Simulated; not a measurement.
# Ga6C6, PBEsol: a self-consistent calculation at fixed positions

Program: an electronic-structure code (development build), plane waves with its own PAW datasets. The cell is a known structure type with other elements put in, at an estimated volume, with no exact symmetry. It was generated, and needn't be a real material.

## Input

Lengths are in Å, energies in eV and positions fractional. Keys for the starting density, mixing and convergence are left out.

```yaml
crystal:
  lattice:
    - [1.65790432, 2.7989174, 0.02215796]
    - [-1.70145213, 2.82405876, -0.0031595]
    - [0.12428294, 0.05384602, 16.51748368]
  atoms:
    - { symbol: Ga, position: [0.969371, 0.982896, 0.000834] }
    - { symbol: Ga, position: [0.016593, 0.998775, 0.505159] }
    - { symbol: Ga, position: [0.299623, 0.350525, 0.167744] }
    - { symbol: Ga, position: [0.640387, 0.709458, 0.667284] }
    - { symbol: Ga, position: [0.594851, 0.695479, 0.338662] }
    - { symbol: Ga, position: [0.307385, 0.3869, 0.844186] }
    - { symbol: C, position: [0.37105, 0.250891, 0.046362] }
    - { symbol: C, position: [0.600694, 0.640461, 0.543546] }
    - { symbol: C, position: [0.655337, 0.694696, 0.199132] }
    - { symbol: C, position: [0.317548, 0.382641, 0.712866] }
    - { symbol: C, position: [0.995096, 0.012559, 0.375079] }
    - { symbol: C, position: [0.972275, 0.025813, 0.879654] }
kpoints:
  mp_grid: { grid: [6, 6, 1], shift: [0.0, 0.0, 0.0] }
magnetization:
  spin_polarized: false
scf:
  occupations: { method: fermi_dirac }
  lower_state_search: "off"
hamiltonian:
  pseudopotentials: { kind: paw }
  xc: pbesol
basis:
  ecutwfc: 420
```

## Result

- Free energy: -23926.4865 eV per cell, -1993.8739 eV per atom (its zero depends on the PAW datasets)
- Energy extrapolated to zero smearing: -23926.3574 eV per cell
- Valence electrons: 102
- k-points at the start of the run: 20
- Spin: not polarised

Electrons near each atom are the smooth valence density's integral over a sphere (radii in Å: Ga 1.40, C 1.06). The spheres may overlap, only waves up to 11 Å⁻¹ are summed, and the values aren't ionic charges.

| Atom | Electrons |
|---|---|
| Ga 1 | 12.71 |
| Ga 2 | 12.71 |
| Ga 3 | 12.79 |
| Ga 4 | 12.53 |
| Ga 5 | 12.58 |
| Ga 6 | 12.60 |
| C 7 | 3.72 |
| C 8 | 3.78 |
| C 9 | 3.68 |
| C 10 | 3.62 |
| C 11 | 3.77 |
| C 12 | 3.78 |

Long-wave Fourier components of the smooth valence density, as its integral over the cell times exp(-iG·r), in electrons:

| h k l | d, Å | Re | Im |
|---|---|---|---|
| 0 0 1 | 16.516 | 0.73 | 0.03 |
| 0 0 2 | 8.258 | 2.15 | -0.11 |
| 0 0 3 | 5.505 | -0.32 | 1.61 |
| 0 0 4 | 4.129 | -3.93 | 1.39 |
| 0 0 5 | 3.303 | -1.59 | 2.14 |
| 0 1 0 | 2.903 | 1.21 | 4.54 |
| 1 0 0 | 2.864 | -2.31 | -4.15 |
| 0 1 -1 | 2.864 | -2.78 | -15.9 |
| 0 1 1 | 2.855 | -1.43 | -18.9 |
| 1 0 1 | 2.830 | 4.10 | -12.0 |
| 1 0 -1 | 2.814 | 3.06 | -15.0 |
| 1 1 0 | 2.811 | 2.69 | 0.99 |
| 1 1 1 | 2.775 | -6.99 | 22.6 |
| 1 1 -1 | 2.768 | 1.68 | 21.3 |

This state isn't known to be the ground state.
